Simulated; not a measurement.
# La4In4Au4, r2SCAN: a self-consistent calculation at fixed positions

Program: an electronic-structure code (development build), plane waves with its own PAW datasets. The cell is a known structure type with other elements put in, then strained and with its atoms displaced. It was generated, and needn't be a real material.

## Input

Lengths are in Å, energies in eV and positions fractional. Keys for the starting density, mixing and convergence are left out.

```yaml
crystal:
  lattice:
    - [2.425491, 3.980621, -0.044185]
    - [-4.841284, -0.005606, -0.058541]
    - [0.210612, -0.305152, 16.567959]
  atoms:
    - { symbol: La, position: [0.021497, 0.020457, 0.99477] }
    - { symbol: La, position: [0.0602, 0.00057, 0.5038] }
    - { symbol: In, position: [0.627531, 0.281316, 0.103998] }
    - { symbol: In, position: [0.350176, 0.656913, 0.609341] }
    - { symbol: In, position: [0.677608, 0.332294, 0.393299] }
    - { symbol: In, position: [0.273463, 0.639278, 0.897384] }
    - { symbol: Au, position: [0.692589, 0.30708, 0.661656] }
    - { symbol: Au, position: [0.303004, 0.628453, 0.159902] }
    - { symbol: Au, position: [0.685236, 0.341823, 0.847572] }
    - { symbol: Au, position: [0.249678, 0.561719, 0.350443] }
    - { symbol: La, position: [0.960504, 0.994584, 0.247126] }
    - { symbol: La, position: [0.002828, 0.996555, 0.747857] }
kpoints:
  mp_grid: { grid: [5, 4, 1], shift: [0.0, 0.5, 0.5] }
magnetization:
  spin_polarized: false
scf:
  occupations: { method: gaussian, width: 0.0237 }
  lower_state_search: "off"
hamiltonian:
  pseudopotentials: { kind: paw }
  xc: r2scan
basis:
  ecutwfc: 500
```

## Result

- Free energy: -100166.6672 eV per cell, -8347.2223 eV per atom (its zero depends on the PAW datasets)
- Energy extrapolated to zero smearing: -100166.6661 eV per cell
- Valence electrons: 172
- k-points at the start of the run: 10
- Spin: not polarised

Electrons near each atom are the smooth valence density's integral over a sphere (radii in Å: La 1.40, In 1.40, Au 1.40). The spheres may overlap, only waves up to 11 Å⁻¹ are summed, and the values aren't ionic charges.

| Atom | Electrons |
|---|---|
| La 1 | 8.21 |
| La 2 | 8.17 |
| In 3 | 11.58 |
| In 4 | 11.60 |
| In 5 | 11.70 |
| In 6 | 11.70 |
| Au 7 | 17.94 |
| Au 8 | 17.92 |
| Au 9 | 17.97 |
| Au 10 | 18.01 |
| La 11 | 8.19 |
| La 12 | 8.18 |

Long-wave Fourier components of the smooth valence density, as its integral over the cell times exp(-iG·r), in electrons:

| h k l | d, Å | Re | Im |
|---|---|---|---|
| 0 0 1 | 16.556 | 0.42 | 0.99 |
| 0 0 2 | 8.278 | -15.3 | 1.07 |
| 0 0 3 | 5.519 | 1.44 | -0.19 |
| 1 -1 0 | 4.140 | -28.0 | 3.89 |
| 0 0 4 | 4.139 | -50.6 | 7.03 |
| 0 1 0 | 4.129 | -30.4 | -12.8 |
| 0 1 -1 | 4.045 | -12.7 | -5.32 |
| 1 -1 1 | 4.018 | 20.5 | -6.65 |
| 1 -1 -1 | 4.014 | -23.1 | 2.63 |
| 1 0 0 | 3.976 | -10.1 | -4.70 |
| 0 1 1 | 3.969 | 16.7 | 6.43 |
| 1 0 -1 | 3.899 | 22.2 | 2.61 |
| 1 0 1 | 3.834 | -25.2 | -2.03 |
| 0 1 -2 | 3.756 | 5.25 | 12.0 |

This state isn't known to be the ground state.
